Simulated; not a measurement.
# Sb2F6, a composed functional: a self-consistent calculation at fixed positions

Program: an electronic-structure code (development build), plane waves with its own PAW datasets. The cell is strained, with displaced atoms. It was generated, and needn't be a real material.

## Input

Lengths are in Å, energies in eV and positions fractional. Keys for the starting density, mixing and convergence are left out.

```yaml
crystal:
  lattice:
    - [2.398042, 3.671294, -0.06765]
    - [2.45129, -3.706626, 0.052339]
    - [0.022456, 0.116773, -7.135492]
  atoms:
    - { symbol: Sb, position: [0.207389, 0.77979, 0.74818] }
    - { symbol: Sb, position: [0.8016, 0.211933, 0.25267] }
    - { symbol: F, position: [0.612544, 0.70069, 0.753442] }
    - { symbol: F, position: [0.711423, 0.60777, 0.248391] }
    - { symbol: F, position: [0.031916, 0.444801, 0.93318] }
    - { symbol: F, position: [0.039058, 0.438665, 0.563747] }
    - { symbol: F, position: [0.448976, 0.047556, 0.073846] }
    - { symbol: F, position: [0.445873, 0.035524, 0.424547] }
kpoints:
  mp_grid: { grid: [5, 5, 3], shift: [0.0, 0.5, 0.5] }
magnetization:
  spin_polarized: false
scf:
  occupations: { method: fermi_dirac }
  lower_state_search: "off"
hamiltonian:
  pseudopotentials: { kind: paw }
  xc: { exchange: { pbe: 0.73, b88: 0.27 }, correlation: pbesol }
basis:
  ecutwfc: 420
```

## Result

- Free energy: -17862.7052 eV per cell, -2232.8382 eV per atom (its zero depends on the PAW datasets)
- Energy extrapolated to zero smearing: -17862.7052 eV per cell
- Valence electrons: 72
- k-points at the start of the run: 38
- Spin: not polarised

Electrons near each atom are the smooth valence density's integral over a sphere (radii in Å: Sb 1.40, F 0.96). The spheres may overlap, only waves up to 11 Å⁻¹ are summed, and the values aren't ionic charges.

| Atom | Electrons |
|---|---|
| Sb 1 | 13.41 |
| Sb 2 | 13.45 |
| F 3 | 6.74 |
| F 4 | 6.74 |
| F 5 | 6.75 |
| F 6 | 6.76 |
| F 7 | 6.75 |
| F 8 | 6.78 |

Long-wave Fourier components of the smooth valence density, as the integral over the cell of the density times exp(-iG·r), in electrons:

| h k l | d, Å | Re | Im |
|---|---|---|---|
| 0 0 1 | 7.133 | -0.14 | -0.76 |
| 0 1 0 | 4.079 | -1.72 | 2.16 |
| 1 0 0 | 4.024 | 0.40 | 2.97 |
| 1 -1 0 | 3.687 | -27.3 | 0.42 |
| 0 0 2 | 3.566 | -16.5 | 0.46 |
| 0 1 -1 | 3.560 | 20.5 | 7.15 |
| 1 0 1 | 3.541 | 19.6 | 6.34 |
| 0 1 1 | 3.522 | -20.9 | -7.08 |
| 1 0 -1 | 3.470 | -19.9 | -5.44 |
| 1 -1 1 | 3.320 | -2.31 | -0.35 |
| 1 -1 -1 | 3.233 | 2.93 | -0.94 |
| 0 1 -2 | 2.702 | 1.37 | -12.2 |
| 1 0 2 | 2.701 | 0.79 | -11.6 |
| 0 1 2 | 2.668 | 1.21 | -12.1 |

This state isn't known to be the ground state.
